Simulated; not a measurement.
# Tl2Cl2O8, PBE: a self-consistent calculation at fixed positions

Program: an electronic-structure code (development build), plane waves with its own PAW datasets. The cell is strained, with displaced atoms. It was generated, and needn't be a real material.

## Input

Lengths are in Å, energies in eV and positions fractional. Keys for the starting density, mixing and convergence are left out.

```yaml
crystal:
  lattice:
    - [-3.711334, -1.4e-05, 3.711471]
    - [3.713871, 0.002135, 3.714008]
    - [0.002149, 7.429987, 0.002121]
  atoms:
    - { symbol: Tl, position: [0.008665, 0.048854, 0.50133] }
    - { symbol: Tl, position: [0.498771, 0.528302, 0.97202] }
    - { symbol: Cl, position: [0.009376, 0.007517, 0.990674] }
    - { symbol: Cl, position: [0.495634, 0.490921, 0.514898] }
    - { symbol: O, position: [0.019089, 0.237788, 0.127952] }
    - { symbol: O, position: [0.541571, 0.713715, 0.606442] }
    - { symbol: O, position: [0.236769, 0.487311, 0.325327] }
    - { symbol: O, position: [0.720535, 0.003126, 0.868492] }
    - { symbol: O, position: [0.263025, 0.977295, 0.872199] }
    - { symbol: O, position: [0.76054, 0.490082, 0.355741] }
    - { symbol: O, position: [0.988999, 0.722395, 0.128155] }
    - { symbol: O, position: [0.46106, 0.258874, 0.63722] }
kpoints:
  mp_grid: { grid: [4, 4, 3], shift: [0.5, 0.0, 0.5] }
magnetization:
  spin_polarized: false
scf:
  occupations: { method: fermi_dirac }
  lower_state_search: "off"
hamiltonian:
  pseudopotentials: { kind: paw }
  xc: pbe
basis:
  ecutwfc: 420
```

## Result

- Free energy: -29562.4031 eV per cell, -2463.5336 eV per atom (its zero depends on the PAW datasets)
- Energy extrapolated to zero smearing: -29562.3813 eV per cell
- Valence electrons: 88
- k-points at the start of the run: 24
- Spin: not polarised

Electrons near each atom are the smooth valence density's integral over a sphere (radii in Å: Tl 1.40, Cl 1.28, O 0.95). The spheres may overlap, only waves up to 11 Å⁻¹ are summed, and the values aren't ionic charges.

| Atom | Electrons |
|---|---|
| Tl 1 | 11.11 |
| Tl 2 | 11.12 |
| Cl 3 | 7.63 |
| Cl 4 | 8.61 |
| O 5 | 5.63 |
| O 6 | 6.02 |
| O 7 | 5.34 |
| O 8 | 5.46 |
| O 9 | 5.63 |
| O 10 | 5.42 |
| O 11 | 5.42 |
| O 12 | 5.74 |

Long-wave Fourier components of the smooth valence density, as its integral over the cell times exp(-iG·r), in electrons:

| h k l | d, Å | Re | Im |
|---|---|---|---|
| 0 0 1 | 7.430 | 1.34 | 1.22 |
| 0 1 0 | 5.252 | -2.44 | -2.07 |
| 1 0 0 | 5.249 | -0.35 | -1.25 |
| 0 1 1 | 4.290 | 4.16 | 18.6 |
| 0 1 -1 | 4.287 | 5.15 | -9.32 |
| 1 0 -1 | 4.287 | 4.20 | 16.5 |
| 1 0 1 | 4.287 | 3.02 | -18.7 |
| 0 0 2 | 3.715 | 19.6 | 1.74 |
| 1 1 0 | 3.713 | 20.3 | -4.64 |
| 1 -1 0 | 3.713 | 25.9 | 2.99 |
| 1 1 1 | 3.322 | 0.04 | 4.45 |
| 1 -1 -1 | 3.322 | -4.20 | -3.20 |
| 1 1 -1 | 3.320 | 0.15 | -0.33 |
| 1 -1 1 | 3.320 | -2.41 | 2.87 |

This state isn't known to be the ground state.
